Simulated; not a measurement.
# Rb4Ge2F11Cl, r2SCAN: a self-consistent calculation at fixed positions

Program: an electronic-structure code (development build), plane waves with its own PAW datasets. The cell is a crystal's, with a point defect. It was generated, and needn't be a real material.

## Input

Lengths are in Å, energies in eV and positions fractional. Keys for the starting density, mixing and convergence are left out.

```yaml
crystal:
  lattice:
    - [2.830985, 4.963533, 0.052013]
    - [-2.863481, 5.031988, 4.81013]
    - [2.903317, -4.9556, 4.754249]
  atoms:
    - { symbol: Rb, position: [0.357775, 0.506506, 0.187588] }
    - { symbol: Rb, position: [0.328687, 0.001446, 0.677712] }
    - { symbol: Rb, position: [0.659903, 0.006395, 0.300911] }
    - { symbol: Rb, position: [0.665689, 0.465462, 0.820871] }
    - { symbol: Ge, position: [0.968341, 0.015068, 0.980439] }
    - { symbol: Ge, position: [0.977282, 0.539908, 0.515243] }
    - { symbol: F, position: [0.165066, 0.95817, 0.263507] }
    - { symbol: F, position: [0.171902, 0.490167, 0.783857] }
    - { symbol: Cl, position: [0.166856, 0.174641, 0.049622] }
    - { symbol: F, position: [0.168098, 0.677405, 0.518209] }
    - { symbol: F, position: [0.702633, 0.185036, 0.068581] }
    - { symbol: F, position: [0.679712, 0.684691, 0.511806] }
    - { symbol: F, position: [0.898739, 0.532229, 0.274501] }
    - { symbol: F, position: [0.817177, 0.027802, 0.721499] }
    - { symbol: F, position: [0.268279, 0.297848, 0.449301] }
    - { symbol: F, position: [0.345334, 0.808358, 0.975107] }
    - { symbol: F, position: [0.864627, 0.325432, 0.487151] }
    - { symbol: F, position: [0.878357, 0.805363, 0.938516] }
kpoints:
  mp_grid: { grid: [4, 3, 3], shift: [0.0, 0.0, 0.0] }
magnetization:
  spin_polarized: false
scf:
  occupations: { method: fermi_dirac }
  lower_state_search: "off"
hamiltonian:
  pseudopotentials: { kind: paw }
  xc: r2scan
basis:
  ecutwfc: 500
```

## Result

- Free energy: -31722.4855 eV per cell, -1762.3603 eV per atom (its zero depends on the PAW datasets)
- Energy extrapolated to zero smearing: -31722.4855 eV per cell
- Valence electrons: 148
- k-points at the start of the run: 19
- Spin: not polarised

Electrons near each atom are the smooth valence density's integral over a sphere (radii in Å: Rb 1.40, Ge 1.40, F 0.96, Cl 1.28). The spheres may overlap, only waves up to 11 Å⁻¹ are summed, and the values aren't ionic charges.

| Atom | Electrons |
|---|---|
| Rb 1 | 7.49 |
| Rb 2 | 7.49 |
| Rb 3 | 7.54 |
| Rb 4 | 7.51 |
| Ge 5 | 14.91 |
| Ge 6 | 15.75 |
| F 7 | 6.74 |
| F 8 | 6.73 |
| Cl 9 | 6.73 |
| F 10 | 6.79 |
| F 11 | 6.79 |
| F 12 | 6.90 |
| F 13 | 6.88 |
| F 14 | 6.77 |
| F 15 | 6.74 |
| F 16 | 6.73 |
| F 17 | 6.75 |
| F 18 | 6.77 |

Long-wave Fourier components of the smooth valence density, as its integral over the cell times exp(-iG·r), in electrons:

| h k l | d, Å | Re | Im |
|---|---|---|---|
| 0 1 0 | 6.900 | -0.15 | 2.49 |
| 0 0 1 | 6.895 | -2.69 | -0.58 |
| 0 1 -1 | 4.979 | 34.8 | -2.65 |
| 1 1 -1 | 4.978 | 34.6 | 1.88 |
| 1 1 0 | 4.944 | 0.25 | 3.21 |
| 1 0 0 | 4.933 | 28.9 | 1.65 |
| 1 0 -1 | 4.866 | -1.04 | -1.54 |
| 0 1 1 | 4.782 | 24.4 | -2.71 |
| 1 2 -1 | 3.525 | -0.57 | 2.43 |
| 1 1 -2 | 3.495 | 0.36 | -2.03 |
| 1 0 1 | 3.492 | -6.34 | 2.61 |
| 1 2 0 | 3.477 | 24.4 | -3.46 |
| 1 -1 0 | 3.465 | -5.74 | 1.03 |
| 1 1 1 | 3.460 | 27.6 | 6.05 |

This state isn't known to be the ground state.
